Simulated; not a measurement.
# Ta3Ge2S8K2, PBE: a self-consistent calculation at fixed positions

Program: an electronic-structure code (development build), plane waves with its own PAW datasets. The cell is a known structure type with other elements put in, at an estimated volume. It was generated, and needn't be a real material.

## Input

Lengths are in Å, energies in eV and positions fractional. Keys for the starting density, mixing and convergence are left out.

```yaml
crystal:
  lattice:
    - [4.739206, 4.12969, 0.0]
    - [4.739206, -4.12969, 0.0]
    - [0.771773, 0.0, -9.515329]
  atoms:
    - { symbol: Ta, position: [0.63938, 0.36062, 0.5] }
    - { symbol: Ta, position: [0.15704, 0.84296, 0.5] }
    - { symbol: Ta, position: [0.47977, 0.52023, 0.0] }
    - { symbol: Ge, position: [0.10308, 0.42846, 0.27003] }
    - { symbol: Ge, position: [0.57154, 0.89692, 0.72997] }
    - { symbol: S, position: [0.226, 0.2706, 0.4598] }
    - { symbol: S, position: [0.7294, 0.774, 0.5402] }
    - { symbol: S, position: [0.248, 0.2766, 0.0777] }
    - { symbol: S, position: [0.7234, 0.752, 0.9223] }
    - { symbol: S, position: [0.7606, 0.3964, 0.2591] }
    - { symbol: S, position: [0.6036, 0.2394, 0.7409] }
    - { symbol: S, position: [0.1622, 0.7646, 0.2555] }
    - { symbol: S, position: [0.2354, 0.8378, 0.7445] }
    - { symbol: K, position: [0.6326, 0.936, 0.2286] }
    - { symbol: K, position: [0.064, 0.3674, 0.7714] }
kpoints:
  mp_grid: { grid: [3, 3, 2], shift: [0.5, 0.5, 0.5] }
magnetization:
  spin_polarized: false
scf:
  occupations: { method: fermi_dirac }
  lower_state_search: "off"
hamiltonian:
  pseudopotentials: { kind: paw }
  xc: pbe
basis:
  ecutwfc: 420
```

## Result

- Free energy: -48680.0401 eV per cell, -3245.3360 eV per atom (its zero depends on the PAW datasets)
- Energy extrapolated to zero smearing: -48679.8062 eV per cell
- Valence electrons: 133
- k-points at the start of the run: 6
- Spin: not polarised

Electrons near each atom are the smooth valence density's integral over a sphere (radii in Å: Ta 1.40, Ge 1.40, S 1.32, K 1.40). The spheres may overlap, only waves up to 11 Å⁻¹ are summed, and the values aren't ionic charges.

| Atom | Electrons |
|---|---|
| Ta 1 | 11.00 |
| Ta 2 | 10.97 |
| Ta 3 | 11.04 |
| Ge 4 | 13.57 |
| Ge 5 | 13.57 |
| S 6 | 5.38 |
| S 7 | 5.38 |
| S 8 | 5.51 |
| S 9 | 5.51 |
| S 10 | 5.48 |
| S 11 | 5.48 |
| S 12 | 5.45 |
| S 13 | 5.45 |
| K 14 | 7.85 |
| K 15 | 7.85 |

Long-wave Fourier components of the smooth valence density, as its integral over the cell times exp(-iG·r), in electrons:

| h k l | d, Å | Re | Im |
|---|---|---|---|
| 0 0 1 | 9.515 | -15.0 | 0.00 |
| 0 1 0 | 6.218 | -12.3 | 2.82 |
| 1 0 0 | 6.218 | -12.3 | -2.82 |
| 0 1 1 | 5.337 | -17.8 | 15.9 |
| 1 0 1 | 5.337 | -17.8 | -15.9 |
| 0 1 -1 | 5.083 | -0.72 | -15.3 |
| 1 0 -1 | 5.083 | -0.72 | 15.3 |
| 0 0 2 | 4.758 | -12.0 | 0.00 |
| 1 1 0 | 4.724 | -11.2 | 0.00 |
| 1 1 1 | 4.374 | -0.58 | 0.00 |
| 1 -1 0 | 4.130 | -7.02 | 10.4 |
| 1 1 -1 | 4.101 | -14.4 | 0.00 |
| 0 1 2 | 3.880 | -7.41 | -6.64 |
| 1 0 2 | 3.880 | -7.41 | 6.64 |

This state isn't known to be the ground state.
